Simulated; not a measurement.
# Ge4Ce2, PBE: a self-consistent calculation at fixed positions

Program: an electronic-structure code (development build), plane waves with its own PAW datasets. The cell is strained, with displaced atoms. It was generated, and needn't be a real material.

## Input

Lengths are in Å, energies in eV and positions fractional. Keys for the starting density, mixing and convergence are left out.

```yaml
crystal:
  lattice:
    - [-0.002469, 4.218209, 0.017839]
    - [4.185862, -0.002469, 0.009137]
    - [2.076308, 2.077824, -7.1446]
  atoms:
    - { symbol: Ge, position: [0.405257, 0.42882, 0.170487] }
    - { symbol: Ge, position: [0.157161, 0.664463, 0.670427] }
    - { symbol: Ge, position: [0.320341, 0.842457, 0.329377] }
    - { symbol: Ge, position: [0.59586, 0.591198, 0.831148] }
    - { symbol: Ce, position: [0.988734, 0.998183, 0.999301] }
    - { symbol: Ce, position: [0.773468, 0.25414, 0.504147] }
kpoints:
  mp_grid: { grid: [5, 5, 3], shift: [0.0, 0.5, 0.0] }
magnetization:
  spin_polarized: false
scf:
  occupations: { method: fermi_dirac }
  lower_state_search: "off"
hamiltonian:
  pseudopotentials: { kind: paw }
  xc: pbe
basis:
  ecutwfc: 420
```

## Result

- Free energy: -30334.2765 eV per cell, -5055.7128 eV per atom (its zero depends on the PAW datasets)
- Energy extrapolated to zero smearing: -30334.0877 eV per cell
- Valence electrons: 80
- k-points at the start of the run: 38
- Spin: not polarised

Electrons near each atom are the smooth valence density's integral over a sphere (radii in Å: Ge 1.40, Ce 1.40). The spheres may overlap, only waves up to 11 Å⁻¹ are summed, and the values aren't ionic charges.

| Atom | Electrons |
|---|---|
| Ge 1 | 13.32 |
| Ge 2 | 13.32 |
| Ge 3 | 13.32 |
| Ge 4 | 13.31 |
| Ce 5 | 9.41 |
| Ce 6 | 9.40 |

Long-wave Fourier components of the smooth valence density, as the integral over the cell of the density times exp(-iG·r), in electrons:

| h k l | d, Å | Re | Im |
|---|---|---|---|
| 0 0 1 | 7.158 | 0.13 | 0.23 |
| 1 0 0 | 4.055 | -9.23 | -12.1 |
| 1 0 1 | 4.037 | -15.7 | 12.9 |
| 0 1 0 | 4.022 | -12.4 | 13.4 |
| 0 1 1 | 4.013 | -12.1 | -11.2 |
| 0 0 2 | 3.579 | -11.0 | -0.16 |
| 1 0 -1 | 3.174 | 6.21 | -4.83 |
| 0 1 -1 | 3.154 | 5.03 | 6.13 |
| 1 0 2 | 3.147 | 5.02 | 6.36 |
| 0 1 2 | 3.140 | 5.48 | -5.06 |
| 1 -1 0 | 2.973 | 0.02 | 0.18 |
| 1 1 1 | 2.969 | 0.03 | -1.05 |
| 1 1 0 | 2.752 | 24.5 | -0.46 |
| 1 -1 -1 | 2.748 | 24.5 | 1.19 |

This state isn't known to be the ground state. Spin polarisation was switched off, and a magnetic state may lie much lower.
